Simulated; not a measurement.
# V3O8Li2, a composed functional: a self-consistent calculation at fixed positions

Program: an electronic-structure code (development build), plane waves with its own PAW datasets. The cell is a crystal's, with a point defect. It was generated, and needn't be a real material.

## Input

Lengths are in Å, energies in eV and positions fractional. Keys for the starting density, mixing and convergence are left out.

```yaml
crystal:
  lattice:
    - [-0.056686, 3.944991, 3.952978]
    - [4.119651, -0.082386, 3.978678]
    - [4.162482, 4.013523, -0.125218]
  atoms:
    - { symbol: V, position: [0.00019, 0.505062, 0.497171] }
    - { symbol: V, position: [0.497752, 0.495758, 0.995546] }
    - { symbol: V, position: [0.498851, 0.002204, 0.496664] }
    - { symbol: O, position: [0.2639, 0.26229, 0.258513] }
    - { symbol: O, position: [0.286877, 0.735613, 0.737188] }
    - { symbol: O, position: [0.247065, 0.267322, 0.720243] }
    - { symbol: O, position: [0.741077, 0.291391, 0.731892] }
    - { symbol: O, position: [0.72385, 0.262341, 0.261177] }
    - { symbol: O, position: [0.737264, 0.732831, 0.741946] }
    - { symbol: O, position: [0.253707, 0.714732, 0.265122] }
    - { symbol: O, position: [0.75003, 0.722827, 0.289506] }
    - { symbol: Li, position: [0.125531, 0.130513, 0.119536] }
    - { symbol: Li, position: [0.870891, 0.871796, 0.873296] }
kpoints:
  mp_grid: { grid: [4, 4, 4], shift: [0.0, 0.0, 0.5] }
magnetization:
  spin_polarized: false
scf:
  occupations: { method: fermi_dirac, width: 0.0697 }
  lower_state_search: "off"
hamiltonian:
  pseudopotentials: { kind: paw }
  xc:
    exchange: { pbe: { weight: 1.0, kappa: 0.614, mu: 0.1472 } }
    correlation: lda
basis:
  ecutwfc: 420
```

## Result

- Free energy: -13707.3194 eV per cell, -1054.4092 eV per atom (its zero depends on the PAW datasets)
- Energy extrapolated to zero smearing: -13707.2781 eV per cell
- Valence electrons: 93
- k-points at the start of the run: 32
- Spin: not polarised

Electrons near each atom are the smooth valence density's integral over a sphere (radii in Å: V 1.40, O 0.95, Li 1.40). The spheres may overlap, only waves up to 11 Å⁻¹ are summed, and the values aren't ionic charges.

| Atom | Electrons |
|---|---|
| V 1 | 13.55 |
| V 2 | 13.20 |
| V 3 | 13.03 |
| O 4 | 5.78 |
| O 5 | 5.65 |
| O 6 | 5.63 |
| O 7 | 5.64 |
| O 8 | 5.62 |
| O 9 | 5.77 |
| O 10 | 5.63 |
| O 11 | 5.64 |
| Li 12 | 3.87 |
| Li 13 | 3.66 |

Long-wave Fourier components of the smooth valence density, as its integral over the cell times exp(-iG·r), in electrons:

| h k l | d, Å | Re | Im |
|---|---|---|---|
| 0 0 1 | 4.793 | -11.9 | 0.02 |
| 0 1 0 | 4.728 | -13.2 | -0.14 |
| 1 0 0 | 4.682 | -10.5 | -0.12 |
| 1 1 1 | 4.598 | 32.1 | 0.58 |
| 0 1 1 | 4.168 | -9.55 | -1.12 |
| 1 1 0 | 4.025 | -9.69 | -0.06 |
| 1 0 1 | 4.018 | -9.61 | -1.02 |
| 1 0 -1 | 2.932 | -3.73 | 0.15 |
| 1 -1 0 | 2.899 | -3.61 | -0.77 |
| 0 1 -1 | 2.899 | -3.16 | -0.33 |
| 1 1 2 | 2.887 | -12.3 | 0.20 |
| 1 2 1 | 2.861 | -12.4 | -0.56 |
| 2 1 1 | 2.792 | -11.9 | -1.85 |
| 0 1 2 | 2.520 | -8.28 | -0.40 |

This state isn't known to be the ground state.
